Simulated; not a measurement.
# K4H4O4, a composed functional: a self-consistent calculation at fixed positions

Program: an electronic-structure code (development build), plane waves with its own PAW datasets. The cell is strained, with displaced atoms. It was generated, and needn't be a real material.

## Input

Lengths are in Å, energies in eV and positions fractional. Keys for the starting density, mixing and convergence are left out.

```yaml
crystal:
  lattice:
    - [5.919473, 0.017921, -0.029267]
    - [0.011968, 3.955592, 0.00255]
    - [-2.730011, -0.003473, 7.311668]
  atoms:
    - { symbol: K, position: [0.764667, 0.274417, 0.06155] }
    - { symbol: K, position: [0.744441, 0.753478, 0.448199] }
    - { symbol: K, position: [0.231197, 0.752287, 0.949458] }
    - { symbol: K, position: [0.232052, 0.245759, 0.550373] }
    - { symbol: H, position: [0.305422, 0.164347, 0.235649] }
    - { symbol: H, position: [0.19281, 0.649046, 0.267223] }
    - { symbol: H, position: [0.685132, 0.821776, 0.755966] }
    - { symbol: H, position: [0.807143, 0.374214, 0.740746] }
    - { symbol: O, position: [0.443041, 0.260826, 0.208886] }
    - { symbol: O, position: [0.06024, 0.761529, 0.283814] }
    - { symbol: O, position: [0.561055, 0.739854, 0.790027] }
    - { symbol: O, position: [0.937789, 0.225397, 0.711524] }
kpoints:
  mp_grid: { grid: [3, 5, 3], shift: [0.5, 0.0, 0.5] }
magnetization:
  spin_polarized: false
scf:
  occupations: { method: gaussian, width: 0.2355 }
  lower_state_search: "off"
hamiltonian:
  pseudopotentials: { kind: paw }
  xc: { exchange: rpbe, correlation: lyp }
basis:
  ecutwfc: 420
```

## Result

- Free energy: -8522.4859 eV per cell, -710.2072 eV per atom (its zero depends on the PAW datasets)
- Energy extrapolated to zero smearing: -8522.4859 eV per cell
- Valence electrons: 64
- k-points at the start of the run: 23
- Spin: not polarised

Electrons near each atom are the smooth valence density's integral over a sphere (radii in Å: K 1.40, H 0.66, O 0.95). The spheres may overlap, only waves up to 11 Å⁻¹ are summed, and the values aren't ionic charges.

| Atom | Electrons |
|---|---|
| K 1 | 7.88 |
| K 2 | 7.88 |
| K 3 | 7.87 |
| K 4 | 7.89 |
| H 5 | 1.03 |
| H 6 | 1.13 |
| H 7 | 1.20 |
| H 8 | 0.88 |
| O 9 | 5.79 |
| O 10 | 5.83 |
| O 11 | 5.84 |
| O 12 | 5.73 |

Long-wave Fourier components of the smooth valence density, as its integral over the cell times exp(-iG·r), in electrons:

| h k l | d, Å | Re | Im |
|---|---|---|---|
| 0 0 1 | 7.298 | 0.14 | -0.59 |
| 1 0 0 | 5.535 | 1.97 | 0.25 |
| 1 0 -1 | 5.434 | -2.68 | -0.49 |
| 0 1 0 | 3.955 | -0.28 | 0.20 |
| 1 0 1 | 3.808 | -5.85 | 0.02 |
| 1 0 -2 | 3.710 | 0.72 | -0.08 |
| 0 0 2 | 3.649 | -2.19 | -0.86 |
| 0 1 1 | 3.479 | -1.69 | 0.93 |
| 0 1 -1 | 3.476 | -0.86 | -0.39 |
| 1 1 0 | 3.228 | 0.96 | -1.41 |
| 1 -1 0 | 3.209 | 1.14 | -0.32 |
| 1 1 -1 | 3.206 | 0.60 | 0.27 |
| 1 -1 -1 | 3.190 | -0.43 | -2.68 |
| 2 0 -1 | 2.959 | -0.34 | 0.85 |

This state isn't known to be the ground state.
